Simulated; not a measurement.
# O2La2Rb2, a composed functional: a self-consistent calculation at fixed positions

Program: an electronic-structure code (development build), plane waves with its own PAW datasets. The cell is a known structure type with other elements put in, at an estimated volume. It was generated, and needn't be a real material.

## Input

Lengths are in Å, energies in eV and positions fractional. Keys for the starting density, mixing and convergence are left out.

```yaml
crystal:
  lattice:
    - [4.454274, 0.0, 0.0]
    - [0.0, 4.454274, 0.0]
    - [0.0, 0.0, 7.684775]
  atoms:
    - { symbol: O, position: [0.75, 0.25, 0.0] }
    - { symbol: O, position: [0.25, 0.75, 0.0] }
    - { symbol: La, position: [0.25, 0.25, 0.2305] }
    - { symbol: La, position: [0.75, 0.75, 0.7695] }
    - { symbol: Rb, position: [0.25, 0.25, 0.648] }
    - { symbol: Rb, position: [0.75, 0.75, 0.352] }
kpoints:
  mp_grid: { grid: [2, 2, 1], shift: [0, 0, 0] }
magnetization:
  spin_polarized: false
scf:
  occupations: { method: fermi_dirac, width: 0.1302 }
hamiltonian:
  pseudopotentials: { kind: paw }
  xc: { preset: r2scan0, exx: 0.337 }
basis:
  ecutwfc: 500
```

## Result

The hybrid ran on the mesh above. Its free energy and density were then corrected to a 4×4×3 mesh, by adding the change that an r2SCAN run showed between the two meshes.

- Free energy: -20217.7098 eV per cell, -3369.6183 eV per atom (its zero depends on the PAW datasets)
- Valence electrons: 52
- k-points at the start of the run: 3
- Spin: not polarised

Electrons near each atom are the smooth valence density's integral over a sphere (radii in Å: O 0.95, La 1.40, Rb 1.40). The spheres may overlap, only waves up to 11 Å⁻¹ are summed, and the values aren't ionic charges.

| Atom | Electrons |
|---|---|
| O 1 | 5.51 |
| O 2 | 5.51 |
| La 3 | 8.03 |
| La 4 | 8.03 |
| Rb 5 | 7.60 |
| Rb 6 | 7.60 |

Long-wave Fourier components of the smooth valence density, as its integral over the cell times exp(-iG·r), in electrons:

| h k l | d, Å | Re | Im |
|---|---|---|---|
| 0 0 1 | 7.685 | 4.69 | 0.00 |
| 0 1 1 | 3.854 | -2.44 | 0.00 |
| 0 1 -1 | 3.854 | 2.44 | 0.00 |
| 1 0 1 | 3.854 | -2.44 | 0.00 |
| 1 0 -1 | 3.854 | 2.44 | 0.00 |
| 0 0 2 | 3.842 | -2.79 | 0.00 |
| 1 1 0 | 3.150 | -7.36 | 0.00 |
| 1 -1 0 | 3.150 | 7.36 | 0.00 |
| 1 1 1 | 2.914 | 12.5 | 0.00 |
| 1 1 -1 | 2.914 | 12.5 | 0.00 |
| 1 -1 1 | 2.914 | -12.5 | 0.00 |
| 1 -1 -1 | 2.914 | -12.5 | 0.00 |
| 0 1 2 | 2.909 | -9.31 | 0.00 |
| 0 1 -2 | 2.909 | 9.31 | 0.00 |

This state isn't known to be the ground state.
